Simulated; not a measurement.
# ZrS2, a composed functional: a self-consistent calculation at fixed positions

Program: an electronic-structure code (development build), plane waves with its own PAW datasets. The cell is a known structure type with other elements put in, then strained and with its atoms displaced. It was generated, and needn't be a real material.

## Input

Lengths are in Å, energies in eV and positions fractional. Keys for the starting density, mixing and convergence are left out.

```yaml
crystal:
  lattice:
    - [1.793129, 3.126455, 0.00255]
    - [-1.819476, 3.141667, 0.050228]
    - [-0.077732, 0.049678, 5.967646]
  atoms:
    - { symbol: Zr, position: [0.026283, 0.990826, 0.008001] }
    - { symbol: S, position: [0.33466, 0.306459, 0.261241] }
    - { symbol: S, position: [0.660361, 0.68422, 0.764089] }
kpoints:
  mp_grid: { grid: [6, 6, 3], shift: [0.0, 0.5, 0.0] }
magnetization:
  spin_polarized: false
scf:
  occupations: { method: fermi_dirac, width: 0.1479 }
  lower_state_search: "off"
hamiltonian:
  pseudopotentials: { kind: paw }
  xc: { exchange: r2scan, correlation: pbesol }
basis:
  ecutwfc: 500
```

## Result

- Free energy: -6024.7270 eV per cell, -2008.2423 eV per atom (its zero depends on the PAW datasets)
- Energy extrapolated to zero smearing: -6024.7261 eV per cell
- Valence electrons: 24
- k-points at the start of the run: 54
- Spin: not polarised

Electrons near each atom are the smooth valence density's integral over a sphere (radii in Å: Zr 1.40, S 1.32). The spheres may overlap, only waves up to 11 Å⁻¹ are summed, and the values aren't ionic charges.

| Atom | Electrons |
|---|---|
| Zr 1 | 9.97 |
| S 2 | 5.45 |
| S 3 | 5.48 |

Long-wave Fourier components of the smooth valence density, as its integral over the cell times exp(-iG·r), in electrons:

| h k l | d, Å | Re | Im |
|---|---|---|---|
| 0 0 1 | 5.965 | 9.63 | -0.50 |
| 0 1 0 | 3.140 | 3.93 | 0.29 |
| 1 1 0 | 3.134 | 2.63 | -0.83 |
| 1 0 0 | 3.118 | 3.01 | -1.06 |
| 0 0 2 | 2.983 | 0.62 | 0.25 |
| 0 1 1 | 2.815 | 0.94 | 0.27 |
| 1 1 1 | 2.793 | 8.91 | -0.97 |
| 1 0 -1 | 2.780 | 9.11 | -0.23 |
| 1 1 -1 | 2.755 | 1.52 | -0.79 |
| 1 0 1 | 2.748 | 1.18 | -0.89 |
| 0 1 -1 | 2.744 | 9.31 | 1.02 |
| 0 1 2 | 2.197 | 4.40 | -0.25 |
| 1 1 2 | 2.179 | 5.28 | -0.91 |
| 1 0 -2 | 2.171 | 5.13 | 0.05 |

This state isn't known to be the ground state.
